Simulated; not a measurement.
# Er10Ru4, PBE: a self-consistent calculation at fixed positions

Program: an electronic-structure code (development build), plane waves with its own PAW datasets. The cell is a known structure type with other elements put in, then strained and with its atoms displaced. It was generated, and needn't be a real material.

## Input

Lengths are in Å, energies in eV and positions fractional. Keys for the starting density, mixing and convergence are left out.

```yaml
crystal:
  lattice:
    - [-0.050568, 6.230619, 0.070577]
    - [7.792204, -3.178251, -0.00019]
    - [0.876456, -0.088157, -7.224319]
  atoms:
    - { symbol: Er, position: [0.206533, 0.197406, 0.611105] }
    - { symbol: Er, position: [0.038306, 0.83845, 0.916035] }
    - { symbol: Er, position: [0.828822, 0.818655, 0.394929] }
    - { symbol: Er, position: [0.989945, 0.193685, 0.071827] }
    - { symbol: Ru, position: [0.403292, 0.232186, 0.927219] }
    - { symbol: Ru, position: [0.163187, 0.774916, 0.565757] }
    - { symbol: Ru, position: [0.57971, 0.780039, 0.064079] }
    - { symbol: Ru, position: [0.809012, 0.221932, 0.418796] }
    - { symbol: Er, position: [0.59299, 0.971335, 0.751887] }
    - { symbol: Er, position: [0.403968, 0.978139, 0.236822] }
    - { symbol: Er, position: [0.775464, 0.422245, 0.697234] }
    - { symbol: Er, position: [0.349272, 0.569695, 0.837522] }
    - { symbol: Er, position: [0.19779, 0.561408, 0.310164] }
    - { symbol: Er, position: [0.622128, 0.43188, 0.187607] }
kpoints:
  mp_grid: { grid: [3, 3, 3], shift: [0.5, 0.0, 0.5] }
magnetization:
  spin_polarized: false
scf:
  occupations: { method: fermi_dirac }
  lower_state_search: "off"
hamiltonian:
  pseudopotentials: { kind: paw }
  xc: pbe
basis:
  ecutwfc: 420
```

## Result

- Free energy: -144377.2637 eV per cell, -10312.6617 eV per atom (its zero depends on the PAW datasets)
- Energy extrapolated to zero smearing: -144374.5857 eV per cell
- Valence electrons: 284
- k-points at the start of the run: 14
- Spin: not polarised

Electrons near each atom are the smooth valence density's integral over a sphere (radii in Å: Er 1.40, Ru 1.40). The spheres may overlap, only waves up to 11 Å⁻¹ are summed, and the values aren't ionic charges.

| Atom | Electrons |
|---|---|
| Er 1 | 20.12 |
| Er 2 | 20.06 |
| Er 3 | 20.15 |
| Er 4 | 20.09 |
| Ru 5 | 15.34 |
| Ru 6 | 15.24 |
| Ru 7 | 15.35 |
| Ru 8 | 15.11 |
| Er 9 | 20.15 |
| Er 10 | 20.15 |
| Er 11 | 20.08 |
| Er 12 | 20.19 |
| Er 13 | 20.09 |
| Er 14 | 20.12 |

Long-wave Fourier components of the smooth valence density, as its integral over the cell times exp(-iG·r), in electrons:

| h k l | d, Å | Re | Im |
|---|---|---|---|
| 0 1 0 | 7.714 | 8.68 | 2.04 |
| 0 0 1 | 7.227 | 10.8 | 0.36 |
| 1 -1 0 | 5.803 | -6.51 | 1.96 |
| 1 0 0 | 5.749 | -6.92 | -6.97 |
| 0 1 1 | 5.608 | 7.05 | 1.66 |
| 0 1 -1 | 4.994 | -4.09 | -2.97 |
| 1 -1 -1 | 4.675 | 12.4 | 3.18 |
| 1 0 1 | 4.549 | -13.5 | -7.21 |
| 1 0 -1 | 4.451 | -34.6 | -5.32 |
| 1 -1 1 | 4.388 | 27.1 | 11.3 |
| 1 -2 0 | 3.992 | 3.69 | 7.19 |
| 1 1 0 | 3.940 | 11.3 | 0.97 |
| 0 2 0 | 3.857 | -14.2 | 20.3 |
| 1 -2 -1 | 3.660 | 16.5 | -10.3 |

This state isn't known to be the ground state.
